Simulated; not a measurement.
# NdO3Ni, PBEsol with spin-orbit coupling: a self-consistent calculation at fixed positions

Program: an electronic-structure code (development build), plane waves with its own PAW datasets. The cell is a known structure type with other elements put in, at an estimated volume. It was generated, and needn't be a real material.

## Input

Lengths are in Å, energies in eV and positions fractional. Keys for the starting density, mixing and convergence are left out.

```yaml
crystal:
  lattice:
    - [3.756982, 0.0, 0.0]
    - [0.0, 3.756982, 0.0]
    - [0.0, 0.0, 3.756982]
  atoms:
    - { symbol: Nd, position: [0.0, 0.0, 0.0], spin: 3, spin_axis: [-0.87097, 0.4529, -0.19049] }
    - { symbol: O, position: [0.5, 0.5, 0.0] }
    - { symbol: O, position: [0.0, 0.5, 0.5] }
    - { symbol: O, position: [0.5, 0.0, 0.5] }
    - { symbol: Ni, position: [0.5, 0.5, 0.5], spin: 2, spin_axis: [-0.87097, 0.4529, -0.19049] }
kpoints:
  mp_grid: { grid: [5, 5, 5], shift: [0.5, 0.5, 0.5] }
magnetization:
  noncollinear: true
  spin_orbit: true
scf:
  occupations: { method: cold, width: 0.0168 }
hamiltonian:
  pseudopotentials: { kind: paw_fr }
  xc: pbesol
basis:
  ecutwfc: 420
```

## Result

- Free energy: -14733.2983 eV per cell, -2946.6597 eV per atom (its zero depends on the PAW datasets)
- Energy extrapolated to zero smearing: -14733.2983 eV per cell
- Valence electrons: 50
- k-points at the start of the run: 63
- Spin: spinor wavefunctions
- Total spin moment of the cell: about (-2.5, 0.1, 0.0) μB

Electrons near each atom are the smooth valence density's integral over a sphere (radii in Å: Nd 1.40, O 0.95, Ni 1.38). The spheres may overlap, only waves up to 11 Å⁻¹ are summed, and the values aren't ionic charges. The spin moments are the program's own, under a smooth weight round each atom that overlaps its neighbours', so an atom can show some of a neighbour's spin and they needn't add up to the total.

| Atom | Electrons | Spin moment (x, y, z), μB |
|---|---|---|
| Nd 1 | 11.41 | -2.70, 0.06, 0.01 |
| O 2 | 5.68 | 0.07, 0.00, 0.00 |
| O 3 | 5.68 | 0.07, 0.00, 0.00 |
| O 4 | 5.68 | 0.07, 0.00, 0.00 |
| Ni 5 | 19.18 | 0.30, -0.01, 0.00 |

Long-wave Fourier components of the smooth valence density, as the integral over the cell of the density times exp(-iG·r), in electrons:

| h k l | d, Å | Re | Im |
|---|---|---|---|
| 0 0 1 | 3.757 | -11.4 | 0.00 |
| 0 1 0 | 3.757 | -11.4 | 0.00 |
| 1 0 0 | 3.757 | -11.4 | 0.00 |
| 0 1 1 | 2.657 | 14.1 | 0.00 |
| 0 1 -1 | 2.657 | 14.1 | 0.00 |
| 1 0 1 | 2.657 | 14.1 | 0.00 |
| 1 0 -1 | 2.657 | 14.1 | 0.00 |
| 1 1 0 | 2.657 | 14.0 | 0.00 |
| 1 -1 0 | 2.657 | 14.0 | 0.00 |
| 1 1 1 | 2.169 | 2.72 | 0.00 |
| 1 1 -1 | 2.169 | 2.72 | 0.00 |
| 1 -1 1 | 2.169 | 2.72 | 0.00 |
| 1 -1 -1 | 2.169 | 2.72 | 0.00 |
| 0 0 2 | 1.879 | 20.7 | 0.00 |

This state isn't known to be the ground state. An open f shell has many self-consistent states, and a run often ends in a higher one.
